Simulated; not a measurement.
# Pr2Cu2O2S2, r2SCAN: a self-consistent calculation at fixed positions

Program: an electronic-structure code (development build), plane waves with its own PAW datasets. The cell is a known structure type with other elements put in, then strained and with its atoms displaced. It was generated, and needn't be a real material.

## Input

Lengths are in Å, energies in eV and positions fractional. Keys for the starting density, mixing and convergence are left out.

```yaml
crystal:
  lattice:
    - [3.86735, 0.026013, 0.011789]
    - [0.026013, 3.991437, 0.002871]
    - [0.025349, 0.006173, 8.230447]
  atoms:
    - { symbol: Pr, position: [0.272876, 0.216842, 0.153037] }
    - { symbol: Pr, position: [0.784697, 0.775831, 0.853232] }
    - { symbol: Cu, position: [0.211138, 0.775894, 0.523087] }
    - { symbol: Cu, position: [0.756198, 0.216657, 0.48686] }
    - { symbol: O, position: [0.275043, 0.73076, 0.003116] }
    - { symbol: O, position: [0.824007, 0.288277, 0.992524] }
    - { symbol: S, position: [0.338762, 0.254134, 0.654297] }
    - { symbol: S, position: [0.769363, 0.69707, 0.335702] }
kpoints:
  mp_grid: { grid: [5, 5, 3], shift: [0.5, 0.5, 0.0] }
magnetization:
  spin_polarized: false
scf:
  occupations: { method: gaussian, width: 0.0164 }
  lower_state_search: standard
hamiltonian:
  pseudopotentials: { kind: paw }
  xc: r2scan
basis:
  ecutwfc: 500
```

## Result

- Free energy: -30117.2625 eV per cell, -3764.6578 eV per atom (its zero depends on the PAW datasets)
- Energy extrapolated to zero smearing: -30117.2608 eV per cell
- Valence electrons: 88
- k-points at the start of the run: 38
- Spin: not polarised

Electrons near each atom are the smooth valence density's integral over a sphere (radii in Å: Pr 1.40, Cu 1.40, O 0.95, S 1.32). The spheres may overlap, only waves up to 11 Å⁻¹ are summed, and the values aren't ionic charges.

| Atom | Electrons |
|---|---|
| Pr 1 | 10.47 |
| Pr 2 | 10.51 |
| Cu 3 | 18.76 |
| Cu 4 | 18.93 |
| O 5 | 5.76 |
| O 6 | 5.76 |
| S 7 | 5.59 |
| S 8 | 5.48 |

Long-wave Fourier components of the smooth valence density, as its integral over the cell times exp(-iG·r), in electrons:

| h k l | d, Å | Re | Im |
|---|---|---|---|
| 0 0 1 | 8.230 | -17.0 | 0.85 |
| 0 0 2 | 4.115 | 34.0 | -1.72 |
| 0 1 0 | 3.991 | 5.67 | 0.11 |
| 1 0 0 | 3.867 | 5.03 | 0.43 |
| 0 1 1 | 3.593 | -14.0 | 1.32 |
| 0 1 -1 | 3.589 | 3.19 | -0.07 |
| 1 0 1 | 3.508 | -4.26 | -0.21 |
| 1 0 -1 | 3.492 | 0.70 | -1.75 |
| 0 1 2 | 2.867 | -3.80 | -1.12 |
| 0 1 -2 | 2.863 | 10.5 | 1.08 |
| 1 0 2 | 2.827 | -15.0 | 2.86 |
| 1 0 -2 | 2.809 | 25.6 | -2.06 |
| 1 1 0 | 2.796 | 21.7 | 2.95 |
| 1 -1 0 | 2.759 | -21.3 | -4.14 |

This state isn't known to be the ground state.
